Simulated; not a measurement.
# OH, a composed functional: a self-consistent calculation at fixed positions

Program: an electronic-structure code (development build), plane waves with its own PAW datasets. The system is an isolated atom, molecule or cluster in a periodic box.

## Input

Lengths are in Å, energies in eV and positions fractional. Keys for the starting density, mixing and convergence are left out.

```yaml
crystal:
  lattice:
    - [9.550973, 0.0, 0.0]
    - [0.0, 9.246691, 0.0]
    - [0.0, 0.0, 13.010365]
  atoms:
    - { symbol: O, position: [0.310269, 0.687885, 0.042914] }
    - { symbol: H, position: [0.320398, 0.708275, 0.142547] }
kpoints:
  mp_grid: { grid: [1, 1, 1], shift: [0.0, 0.0, 0.0] }
magnetization:
  spin_polarized: false
scf:
  occupations: { method: gaussian, width: 0.0737 }
  lower_state_search: "off"
hamiltonian:
  pseudopotentials: { kind: paw }
  xc:
    exchange: { pbe: { weight: 1.0, kappa: 1.262, mu: 0.265 } }
    correlation: pbe
basis:
  ecutwfc: 420
```

## Result

- Free energy: -584.0834 eV per cell, -292.0417 eV per atom (its zero depends on the PAW datasets)
- Energy extrapolated to zero smearing: -584.0502 eV per cell
- Valence electrons: 7
- k-points at the start of the run: 1
- Spin: not polarised

Electrons near each atom are the smooth valence density's integral over a sphere (radii in Å: O 0.95, H 0.66). The spheres may overlap, only waves up to 11 Å⁻¹ are summed, and the values aren't ionic charges.

| Atom | Electrons |
|---|---|
| O 1 | 5.23 |
| H 2 | 0.54 |

Long-wave Fourier components of the smooth valence density, as its integral over the cell times exp(-iG·r), in electrons:

| h k l | d, Å | Re | Im |
|---|---|---|---|
| 0 0 1 | 13.010 | 6.37 | -2.20 |
| 1 0 0 | 9.551 | -2.52 | -6.22 |
| 0 1 0 | 9.247 | -2.46 | 6.22 |
| 1 0 1 | 7.699 | -4.23 | -4.86 |
| 1 0 -1 | 7.699 | -0.34 | -6.47 |
| 0 1 1 | 7.537 | -0.30 | 6.40 |
| 0 1 -1 | 7.537 | -4.23 | 4.92 |
| 1 1 0 | 6.643 | 6.42 | -0.05 |
| 1 -1 0 | 6.643 | -4.65 | 4.44 |
| 0 0 2 | 6.505 | 4.81 | -3.64 |
| 1 1 1 | 5.917 | 5.78 | -2.02 |
| 1 1 -1 | 5.917 | 5.91 | 1.99 |
| 1 -1 1 | 5.917 | -2.85 | 5.52 |
| 1 -1 -1 | 5.917 | -5.60 | 2.58 |

This state isn't known to be the ground state.
